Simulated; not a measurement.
# Fe2Cl6K2, a composed functional: a self-consistent calculation at fixed positions

Program: an electronic-structure code (development build), plane waves with its own PAW datasets. The cell is a known structure type with other elements put in, at an estimated volume. It was generated, and needn't be a real material.

## Input

Lengths are in Å, energies in eV and positions fractional. Keys for the starting density, mixing and convergence are left out.

```yaml
crystal:
  lattice:
    - [7.72859, 0.0, 0.0]
    - [0.0, 6.715591, 0.0]
    - [-1.578759, 0.0, 5.384983]
  atoms:
    - { symbol: Fe, position: [0.1205, 0.25, 0.0738] }
    - { symbol: Fe, position: [0.8795, 0.75, 0.9262] }
    - { symbol: Cl, position: [0.1256, 0.25, 0.6761] }
    - { symbol: Cl, position: [0.8744, 0.75, 0.3239] }
    - { symbol: Cl, position: [0.3233, 0.0062, 0.1878] }
    - { symbol: Cl, position: [0.6767, 0.5062, 0.8122] }
    - { symbol: Cl, position: [0.6767, 0.9938, 0.8122] }
    - { symbol: Cl, position: [0.3233, 0.4938, 0.1878] }
    - { symbol: K, position: [0.7057, 0.25, 0.3257] }
    - { symbol: K, position: [0.2943, 0.75, 0.6743] }
kpoints:
  mp_grid: { grid: [2, 2, 2], shift: [0, 0, 0] }
magnetization:
  spin_polarized: false
scf:
  occupations: { method: fermi_dirac, width: 0.0659 }
hamiltonian:
  pseudopotentials: { kind: paw }
  xc:
    exchange: hjs_pbesol
    correlation: pbesol
    exx: { coeff: 0.349, omega: 0.206 }
basis:
  ecutwfc: 420
```

## Result

The hybrid ran on the mesh above. Its free energy and density were then corrected to a 3×3×4 mesh, by adding the change that a PBEsol run showed between the two meshes.

- Free energy: -18397.1936 eV per cell, -1839.7194 eV per atom (its zero depends on the PAW datasets)
- Valence electrons: 92
- k-points at the start of the run: 8
- Spin: not polarised

Electrons near each atom are the smooth valence density's integral over a sphere (radii in Å: Fe 1.40, Cl 1.28, K 1.40). The spheres may overlap, only waves up to 11 Å⁻¹ are summed, and the values aren't ionic charges.

| Atom | Electrons |
|---|---|
| Fe 1 | 15.39 |
| Fe 2 | 15.39 |
| Cl 3 | 6.25 |
| Cl 4 | 6.25 |
| Cl 5 | 6.26 |
| Cl 6 | 6.26 |
| Cl 7 | 6.26 |
| Cl 8 | 6.26 |
| K 9 | 7.79 |
| K 10 | 7.79 |

Long-wave Fourier components of the smooth valence density, as its integral over the cell times exp(-iG·r), in electrons:

| h k l | d, Å | Re | Im |
|---|---|---|---|
| 1 0 0 | 7.416 | 14.7 | 0.00 |
| 0 0 1 | 5.385 | 22.1 | 0.00 |
| 1 0 -1 | 5.091 | 20.2 | 0.00 |
| 1 1 0 | 4.978 | -14.3 | 0.00 |
| 1 -1 0 | 4.978 | 14.3 | 0.00 |
| 0 1 1 | 4.201 | -14.6 | 0.00 |
| 0 1 -1 | 4.201 | 14.6 | 0.00 |
| 1 1 -1 | 4.057 | -20.0 | 0.00 |
| 1 -1 -1 | 4.057 | 20.0 | 0.00 |
| 1 0 1 | 3.870 | 4.71 | 0.00 |
| 2 0 0 | 3.708 | -20.2 | 0.00 |
| 2 0 -1 | 3.557 | -2.74 | 0.00 |
| 0 2 0 | 3.358 | -26.8 | 0.00 |
| 1 1 1 | 3.353 | -16.8 | 0.00 |

This state isn't known to be the ground state.
